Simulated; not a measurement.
# IAsS2, r2SCAN: a self-consistent calculation at fixed positions

Program: an electronic-structure code (development build), plane waves with its own PAW datasets. The cell is a known structure type with other elements put in, at an estimated volume. It was generated, and needn't be a real material.

## Input

Lengths are in Å, energies in eV and positions fractional. Keys for the starting density, mixing and convergence are left out.

```yaml
crystal:
  lattice:
    - [2.082847, 3.607595, 0.0]
    - [-2.082847, 3.607595, 0.0]
    - [0.0, -2.405063, 7.224289]
  atoms:
    - { symbol: I, position: [0.0, 0.0, 0.0] }
    - { symbol: As, position: [0.5, 0.5, 0.5] }
    - { symbol: S, position: [0.23266, 0.23266, 0.69798] }
    - { symbol: S, position: [0.76734, 0.76734, 0.30202] }
kpoints:
  mp_grid: { grid: [5, 5, 3], shift: [0.0, 0.0, 0.0] }
magnetization:
  spin_polarized: false
scf:
  occupations: { method: fermi_dirac }
  lower_state_search: "off"
hamiltonian:
  pseudopotentials: { kind: paw }
  xc: r2scan
basis:
  ecutwfc: 500
```

## Result

- Free energy: -14202.3072 eV per cell, -3550.5768 eV per atom (its zero depends on the PAW datasets)
- Energy extrapolated to zero smearing: -14202.2459 eV per cell
- Valence electrons: 44
- k-points at the start of the run: 24
- Spin: not polarised

Electrons near each atom are the smooth valence density's integral over a sphere (radii in Å: I 1.40, As 1.40, S 1.32). The spheres may overlap, only waves up to 11 Å⁻¹ are summed, and the values aren't ionic charges.

| Atom | Electrons |
|---|---|
| I 1 | 14.89 |
| As 2 | 13.48 |
| S 3 | 4.96 |
| S 4 | 4.96 |

Long-wave Fourier components of the smooth valence density, as its integral over the cell times exp(-iG·r), in electrons:

| h k l | d, Å | Re | Im |
|---|---|---|---|
| 0 0 1 | 7.224 | -1.70 | 0.00 |
| 0 0 2 | 3.612 | 17.4 | 0.00 |
| 0 1 0 | 3.559 | 1.24 | 0.00 |
| 1 1 -1 | 3.559 | 1.24 | 0.00 |
| 1 0 0 | 3.559 | 1.24 | 0.00 |
| 0 1 -1 | 3.423 | 15.8 | 0.00 |
| 1 1 0 | 3.423 | 15.8 | 0.00 |
| 1 0 -1 | 3.423 | 15.8 | 0.00 |
| 0 1 1 | 3.003 | 24.5 | 0.00 |
| 1 0 1 | 3.003 | 24.5 | 0.00 |
| 1 1 -2 | 3.003 | 24.5 | 0.00 |
| 0 1 -2 | 2.773 | 2.24 | 0.00 |
| 1 1 1 | 2.773 | 2.25 | 0.00 |
| 1 0 -2 | 2.773 | 2.24 | 0.00 |

This state isn't known to be the ground state.
